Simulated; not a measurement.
# Si2V6, PBE with spin-orbit coupling: a self-consistent calculation at fixed positions

Program: an electronic-structure code (development build), plane waves with its own PAW datasets. The cell matches entry 1011299 of the Crystallography Open Database, at 1.011 times its volume per atom.

## Input

Lengths are in Å, energies in eV and positions fractional. Keys for the starting density, mixing and convergence are left out.

```yaml
crystal:
  lattice:
    - [4.72891305, 0.0, 0.0]
    - [0.0, 4.72891305, 0.0]
    - [0.0, 0.0, 4.72891305]
  atoms:
    - { symbol: Si, position: [0.0, 0.0, 0.0] }
    - { symbol: Si, position: [0.5, 0.5, 0.5] }
    - { symbol: V, position: [0.25, 0.0, 0.5], spin: 2, spin_axis: [0.0, 0.0, 1.0] }
    - { symbol: V, position: [0.5, 0.75, 0.0], spin: 2, spin_axis: [0.0, 0.0, 1.0] }
    - { symbol: V, position: [0.75, 0.0, 0.5], spin: 2, spin_axis: [0.0, 0.0, 1.0] }
    - { symbol: V, position: [0.5, 0.25, 0.0], spin: 2, spin_axis: [0.0, 0.0, 1.0] }
    - { symbol: V, position: [0.0, 0.5, 0.75], spin: 2, spin_axis: [0.0, 0.0, 1.0] }
    - { symbol: V, position: [0.0, 0.5, 0.25], spin: 2, spin_axis: [0.0, 0.0, 1.0] }
kpoints:
  mp_grid: { grid: [4, 4, 4], shift: [0.5, 0.5, 0.5] }
magnetization:
  noncollinear: true
  spin_orbit: true
scf:
  occupations: { method: fermi_dirac }
hamiltonian:
  pseudopotentials: { kind: paw_fr }
  xc: pbe
basis:
  ecutwfc: 420
```

## Result

- Free energy: -18750.5496 eV per cell, -2343.8187 eV per atom (its zero depends on the PAW datasets)
- Energy extrapolated to zero smearing: -18750.3641 eV per cell
- Valence electrons: 86
- k-points at the start of the run: 6
- Spin: spinor wavefunctions, with every site's spin moment under 0.01 μB

Electrons near each atom are the smooth valence density's integral over a sphere (radii in Å: Si 1.40, V 1.40). The spheres may overlap, only waves up to 11 Å⁻¹ are summed, and the values aren't ionic charges.

| Atom | Electrons |
|---|---|
| Si 1 | 3.76 |
| Si 2 | 3.76 |
| V 3 | 12.56 |
| V 4 | 12.56 |
| V 5 | 12.56 |
| V 6 | 12.56 |
| V 7 | 12.56 |
| V 8 | 12.56 |

Long-wave Fourier components of the smooth valence density, as its integral over the cell times exp(-iG·r), in electrons:

| h k l | d, Å | Re | Im |
|---|---|---|---|
| 0 1 1 | 3.344 | -15.2 | 0.00 |
| 0 1 -1 | 3.344 | -15.2 | 0.00 |
| 1 0 1 | 3.344 | -15.2 | 0.00 |
| 1 0 -1 | 3.344 | -15.2 | 0.00 |
| 1 1 0 | 3.344 | -15.2 | 0.00 |
| 1 -1 0 | 3.344 | -15.2 | 0.00 |
| 0 0 2 | 2.365 | 14.5 | 0.00 |
| 0 2 0 | 2.365 | 14.5 | 0.00 |
| 2 0 0 | 2.365 | 14.5 | 0.00 |
| 0 1 2 | 2.115 | 24.1 | 0.00 |
| 0 1 -2 | 2.115 | 24.1 | 0.00 |
| 0 2 1 | 2.115 | -24.1 | 0.00 |
| 0 2 -1 | 2.115 | -24.1 | 0.00 |
| 1 0 2 | 2.115 | -24.1 | 0.00 |

This state isn't known to be the ground state.
